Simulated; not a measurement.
# VCo2Ga, PBE: a self-consistent calculation at fixed positions

Program: an electronic-structure code (development build), plane waves with its own PAW datasets. The cell is a known structure type with other elements put in, then strained and with its atoms displaced. It was generated, and needn't be a real material.

## Input

Lengths are in Å, energies in eV and positions fractional. Keys for the starting density, mixing and convergence are left out.

```yaml
crystal:
  lattice:
    - [0.04656, 2.851007, 2.809147]
    - [2.769043, -0.008501, 2.864209]
    - [2.775958, 2.912983, -0.015416]
  atoms:
    - { symbol: V, position: [0.488793, 0.5183, 0.569555] }
    - { symbol: Co, position: [0.343604, 0.244415, 0.197244] }
    - { symbol: Co, position: [0.72368, 0.780835, 0.736091] }
    - { symbol: Ga, position: [0.052263, 0.980258, 0.974561] }
kpoints:
  mp_grid: { grid: [6, 6, 6], shift: [0.5, 0.0, 0.5] }
magnetization:
  spin_polarized: false
scf:
  occupations: { method: fermi_dirac }
  lower_state_search: "off"
hamiltonian:
  pseudopotentials: { kind: paw }
  xc: pbe
basis:
  ecutwfc: 420
```

## Result

- Free energy: -16947.4974 eV per cell, -4236.8743 eV per atom (its zero depends on the PAW datasets)
- Energy extrapolated to zero smearing: -16947.4283 eV per cell
- Valence electrons: 60
- k-points at the start of the run: 108
- Spin: not polarised

Electrons near each atom are the smooth valence density's integral over a sphere (radii in Å: V 1.40, Co 1.39, Ga 1.40). The spheres may overlap, only waves up to 11 Å⁻¹ are summed, and the values aren't ionic charges.

| Atom | Electrons |
|---|---|
| V 1 | 12.96 |
| Co 2 | 17.38 |
| Co 3 | 17.41 |
| Ga 4 | 12.92 |

Long-wave Fourier components of the smooth valence density, as the integral over the cell of the density times exp(-iG·r), in electrons:

| h k l | d, Å | Re | Im |
|---|---|---|---|
| 0 0 1 | 3.292 | 4.57 | 6.01 |
| 0 1 0 | 3.282 | 3.67 | 1.98 |
| 1 1 1 | 3.272 | 5.38 | 3.41 |
| 1 0 0 | 3.199 | -9.27 | -1.65 |
| 1 0 1 | 2.885 | -7.60 | -4.41 |
| 1 1 0 | 2.844 | -6.06 | 4.68 |
| 0 1 1 | 2.749 | -8.32 | -4.76 |
| 0 1 -1 | 2.051 | 31.3 | -3.98 |
| 1 1 2 | 2.010 | 29.3 | -1.22 |
| 2 1 1 | 2.001 | 27.5 | -9.56 |
| 1 2 1 | 1.991 | 30.3 | -5.64 |
| 1 -1 0 | 1.971 | 28.0 | -4.14 |
| 1 0 -1 | 1.962 | 25.8 | -7.23 |
| 1 0 2 | 1.749 | 5.12 | 3.83 |

This state isn't known to be the ground state. Spin polarisation was switched off, and a magnetic state may lie much lower.
